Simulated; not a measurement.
# In2Te2S, PBE with spin-orbit coupling: a self-consistent calculation at fixed positions

Program: an electronic-structure code (development build), plane waves with its own PAW datasets. The cell is a known structure type with other elements put in, at an estimated volume, with no exact symmetry. It was generated, and needn't be a real material.

## Input

Lengths are in Å, energies in eV and positions fractional. Keys for the starting density, mixing and convergence are left out.

```yaml
crystal:
  lattice:
    - [4.20431838, -0.02161604, 0.006911]
    - [-2.12087883, 3.65286966, -0.01821403]
    - [-2.09226096, 1.18503012, 9.7799348]
  atoms:
    - { symbol: In, position: [0.126156, 0.907299, 0.32163] }
    - { symbol: In, position: [0.878963, 0.108678, 0.676974] }
    - { symbol: Te, position: [0.708449, 0.274719, 0.157905] }
    - { symbol: Te, position: [0.294966, 0.683672, 0.835732] }
    - { symbol: S, position: [0.506101, 0.492525, 0.503983] }
kpoints:
  mp_grid: { grid: [5, 5, 2], shift: [0.0, 0.0, 0.5] }
magnetization:
  noncollinear: true
  spin_orbit: true
scf:
  occupations: { method: gaussian, width: 0.0119 }
hamiltonian:
  pseudopotentials: { kind: paw_fr }
  xc: pbe
basis:
  ecutwfc: 420
```

## Result

- Free energy: -26068.1388 eV per cell, -5213.6278 eV per atom (its zero depends on the PAW datasets)
- Energy extrapolated to zero smearing: -26068.1387 eV per cell
- Valence electrons: 64
- k-points at the start of the run: 25
- Spin: spinor wavefunctions, with every site's spin moment under 0.01 μB

Electrons near each atom are the smooth valence density's integral over a sphere (radii in Å: In 1.40, Te 1.40, S 1.32). The spheres may overlap, only waves up to 11 Å⁻¹ are summed, and the values aren't ionic charges.

| Atom | Electrons |
|---|---|
| In 1 | 11.29 |
| In 2 | 11.33 |
| Te 3 | 14.08 |
| Te 4 | 14.11 |
| S 5 | 5.15 |

Long-wave Fourier components of the smooth valence density, as its integral over the cell times exp(-iG·r), in electrons:

| h k l | d, Å | Re | Im |
|---|---|---|---|
| 0 0 1 | 9.788 | -0.25 | 0.41 |
| 0 0 2 | 4.894 | -19.4 | -0.78 |
| 1 -1 -1 | 3.626 | 10.7 | 0.63 |
| 0 1 0 | 3.618 | 4.41 | -1.65 |
| 1 0 0 | 3.597 | 3.06 | -0.01 |
| 1 -1 0 | 3.555 | -11.9 | 2.37 |
| 0 1 1 | 3.528 | -14.0 | -3.14 |
| 1 0 -1 | 3.520 | -11.7 | 0.47 |
| 0 1 -1 | 3.273 | 2.17 | 2.50 |
| 1 -1 -2 | 3.265 | 5.75 | -3.57 |
| 0 0 3 | 3.263 | -7.18 | -0.76 |
| 1 0 1 | 3.249 | 1.48 | 0.10 |
| 1 -1 1 | 3.114 | -34.8 | 1.84 |
| 1 0 -2 | 3.086 | -32.3 | 1.08 |

This state isn't known to be the ground state.
